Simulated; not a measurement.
# Au2F2K4, a composed functional: a self-consistent calculation at fixed positions

Program: an electronic-structure code (development build), plane waves with its own PAW datasets. The cell is a known structure type with other elements put in, at an estimated volume. It was generated, and needn't be a real material.

## Input

Lengths are in Å, energies in eV and positions fractional. Keys for the starting density, mixing and convergence are left out.

```yaml
crystal:
  lattice:
    - [4.866148, 3.676833, 0.0]
    - [4.866148, -3.676833, 0.0]
    - [0.0, 0.0, -6.133525]
  atoms:
    - { symbol: Au, position: [0.5, 0.5, 0.0] }
    - { symbol: Au, position: [0.5, 0.5, 0.5] }
    - { symbol: F, position: [0.25211, 0.74789, 0.75] }
    - { symbol: F, position: [0.74789, 0.25211, 0.25] }
    - { symbol: K, position: [0.68271, 0.97299, 0.75] }
    - { symbol: K, position: [0.31729, 0.02701, 0.25] }
    - { symbol: K, position: [0.97299, 0.68271, 0.25] }
    - { symbol: K, position: [0.02701, 0.31729, 0.75] }
kpoints:
  mp_grid: { grid: [3, 3, 3], shift: [0.0, 0.0, 0.0] }
magnetization:
  spin_polarized: false
scf:
  occupations: { method: fermi_dirac, width: 0.0131 }
  lower_state_search: "off"
hamiltonian:
  pseudopotentials: { kind: paw }
  xc:
    exchange: { pbe: { weight: 1.0, kappa: 1.172, mu: 0.1906 } }
    correlation: lda
basis:
  ecutwfc: 420
```

## Result

- Free energy: -34251.3483 eV per cell, -4281.4185 eV per atom (its zero depends on the PAW datasets)
- Energy extrapolated to zero smearing: -34251.3475 eV per cell
- Valence electrons: 88
- k-points at the start of the run: 8
- Spin: not polarised

Electrons near each atom are the smooth valence density's integral over a sphere (radii in Å: Au 1.40, F 0.96, K 1.40). The spheres may overlap, only waves up to 11 Å⁻¹ are summed, and the values aren't ionic charges.

| Atom | Electrons |
|---|---|
| Au 1 | 17.78 |
| Au 2 | 17.78 |
| F 3 | 6.65 |
| F 4 | 6.65 |
| K 5 | 7.83 |
| K 6 | 7.83 |
| K 7 | 7.83 |
| K 8 | 7.83 |

Long-wave Fourier components of the smooth valence density, as its integral over the cell times exp(-iG·r), in electrons:

| h k l | d, Å | Re | Im |
|---|---|---|---|
| 0 1 0 | 5.867 | -25.3 | 0.00 |
| 1 0 0 | 5.867 | -25.3 | 0.00 |
| 1 1 0 | 4.866 | 29.5 | 0.00 |
| 0 1 1 | 4.240 | -3.17 | 0.00 |
| 0 1 -1 | 4.240 | 3.17 | 0.00 |
| 1 0 1 | 4.240 | 3.17 | 0.00 |
| 1 0 -1 | 4.240 | -3.17 | 0.00 |
| 1 -1 0 | 3.677 | 9.41 | 0.00 |
| 1 -1 1 | 3.154 | -20.4 | 0.00 |
| 1 -1 -1 | 3.154 | 20.4 | 0.00 |
| 0 0 2 | 3.067 | -7.90 | 0.00 |
| 1 2 0 | 2.968 | -35.4 | 0.00 |
| 2 1 0 | 2.968 | -35.4 | 0.00 |
| 0 2 0 | 2.934 | 14.7 | 0.00 |

This state isn't known to be the ground state.
